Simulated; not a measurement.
# Cu12Ag12S12, PBE: a self-consistent calculation at fixed positions

Program: an electronic-structure code (development build), plane waves with its own PAW datasets. The cell is a slab in vacuum. It was generated, and needn't be a real material.

## Input

Lengths are in Å, energies in eV and positions fractional. Keys for the starting density, mixing and convergence are left out.

```yaml
crystal:
  lattice:
    - [6.60768, 0.0, 0.0]
    - [9.8e-05, -4.084634, 0.0]
    - [0.0, 0.0, 38.26907722]
  atoms:
    - { symbol: Cu, position: [0.552566, 0.009713, 0.22341783] }
    - { symbol: Cu, position: [0.526843, 0.960347, 0.41960853] }
    - { symbol: Cu, position: [0.520004, 0.034325, 0.62227468] }
    - { symbol: Cu, position: [0.409162, 0.991326, 0.32308752] }
    - { symbol: Cu, position: [0.39224, 0.01574, 0.52358738] }
    - { symbol: Cu, position: [0.384821, 0.994126, 0.72416366] }
    - { symbol: Cu, position: [0.075991, 0.468427, 0.22322413] }
    - { symbol: Cu, position: [0.030331, 0.520781, 0.42775517] }
    - { symbol: Cu, position: [0.026621, 0.483933, 0.62739858] }
    - { symbol: Cu, position: [0.915531, 0.506128, 0.32572461] }
    - { symbol: Cu, position: [0.879468, 0.514011, 0.52686983] }
    - { symbol: Cu, position: [0.871304, 0.509054, 0.72595125] }
    - { symbol: Ag, position: [0.924259, 0.021531, 0.3797648] }
    - { symbol: Ag, position: [0.900181, 0.024626, 0.57943861] }
    - { symbol: Ag, position: [0.887445, 0.005232, 0.77788856] }
    - { symbol: Ag, position: [0.035245, 0.010764, 0.2774033] }
    - { symbol: Ag, position: [0.033776, 0.980628, 0.47853028] }
    - { symbol: Ag, position: [0.994882, 0.009765, 0.67882688] }
    - { symbol: Ag, position: [0.439894, 0.489896, 0.27138474] }
    - { symbol: Ag, position: [0.402432, 0.512107, 0.47316405] }
    - { symbol: Ag, position: [0.385238, 0.527024, 0.67673007] }
    - { symbol: Ag, position: [0.537535, 0.488948, 0.37071395] }
    - { symbol: Ag, position: [0.528708, 0.485216, 0.57295361] }
    - { symbol: Ag, position: [0.495282, 0.505703, 0.7725562] }
    - { symbol: S, position: [0.213714, 0.003226, 0.22211144] }
    - { symbol: S, position: [0.193769, 0.991502, 0.42094097] }
    - { symbol: S, position: [0.166209, 0.997729, 0.62179435] }
    - { symbol: S, position: [0.771108, 0.981632, 0.31929086] }
    - { symbol: S, position: [0.741622, 0.995567, 0.52040829] }
    - { symbol: S, position: [0.720276, 0.000103, 0.71976071] }
    - { symbol: S, position: [0.712795, 0.513407, 0.22820296] }
    - { symbol: S, position: [0.688516, 0.505693, 0.43176117] }
    - { symbol: S, position: [0.664201, 0.498783, 0.6304135] }
    - { symbol: S, position: [0.278214, 0.48171, 0.32980704] }
    - { symbol: S, position: [0.250713, 0.495297, 0.52902397] }
    - { symbol: S, position: [0.242895, 0.498005, 0.73357325] }
kpoints:
  mp_grid: { grid: [3, 5, 1], shift: [0.5, 0.0, 0.0] }
magnetization:
  spin_polarized: false
scf:
  occupations: { method: fermi_dirac, width: 0.011 }
  lower_state_search: "off"
hamiltonian:
  pseudopotentials: { kind: paw }
  xc: pbe
efield:
  axis: 3
  dipole_correction: true
basis:
  ecutwfc: 420
```

## Result

- Free energy: -181413.1629 eV per cell, -5039.2545 eV per atom (its zero depends on the PAW datasets)
- Energy extrapolated to zero smearing: -181413.1597 eV per cell
- Valence electrons: 528
- k-points at the start of the run: 8
- Spin: not polarised

Electrons near each atom are the smooth valence density's integral over a sphere (radii in Å: Cu 1.40, Ag 1.40, S 1.32). The spheres may overlap, only waves up to 11 Å⁻¹ are summed, and the values aren't ionic charges.

| Atom | Electrons |
|---|---|
| Cu 1 | 18.60 |
| Cu 2 | 18.77 |
| Cu 3 | 18.75 |
| Cu 4 | 18.74 |
| Cu 5 | 18.78 |
| Cu 6 | 18.83 |
| Cu 7 | 18.64 |
| Cu 8 | 18.73 |
| Cu 9 | 18.73 |
| Cu 10 | 18.67 |
| Cu 11 | 18.68 |
| Cu 12 | 18.61 |
| Ag 13 | 18.07 |
| Ag 14 | 18.07 |
| Ag 15 | 17.87 |
| Ag 16 | 18.09 |
| Ag 17 | 18.06 |
| Ag 18 | 18.08 |
| Ag 19 | 18.05 |
| Ag 20 | 18.12 |
| Ag 21 | 18.10 |
| Ag 22 | 18.11 |
| Ag 23 | 18.10 |
| Ag 24 | 18.04 |
| S 25 | 5.52 |
| S 26 | 5.56 |
| S 27 | 5.54 |
| S 28 | 5.52 |
| S 29 | 5.51 |
| S 30 | 5.54 |
| S 31 | 5.35 |
| S 32 | 5.48 |
| S 33 | 5.53 |
| S 34 | 5.58 |
| S 35 | 5.54 |
| S 36 | 5.62 |

Long-wave Fourier components of the smooth valence density, as its integral over the cell times exp(-iG·r), in electrons:

| h k l | d, Å | Re | Im |
|---|---|---|---|
| 0 0 1 | 38.269 | -265 | -5.13 |
| 0 0 2 | 19.134 | -84.6 | -4.37 |
| 0 0 3 | 12.756 | 54.3 | 2.67 |
| 0 0 4 | 9.567 | 69.4 | 8.04 |
| 0 0 5 | 7.654 | 0.46 | 2.97 |
| 1 0 0 | 6.608 | -5.07 | -0.70 |
| 1 0 1 | 6.511 | -15.1 | 1.09 |
| 1 0 -1 | 6.511 | 14.2 | 0.30 |
| 0 0 6 | 6.378 | -47.0 | -13.0 |
| 1 0 2 | 6.246 | -0.92 | 1.52 |
| 1 0 -2 | 6.246 | 10.2 | 4.46 |
| 1 0 3 | 5.867 | 9.45 | -2.21 |
| 1 0 -3 | 5.867 | -5.34 | 0.27 |
| 0 0 7 | 5.467 | -24.1 | -7.84 |

This state isn't known to be the ground state.
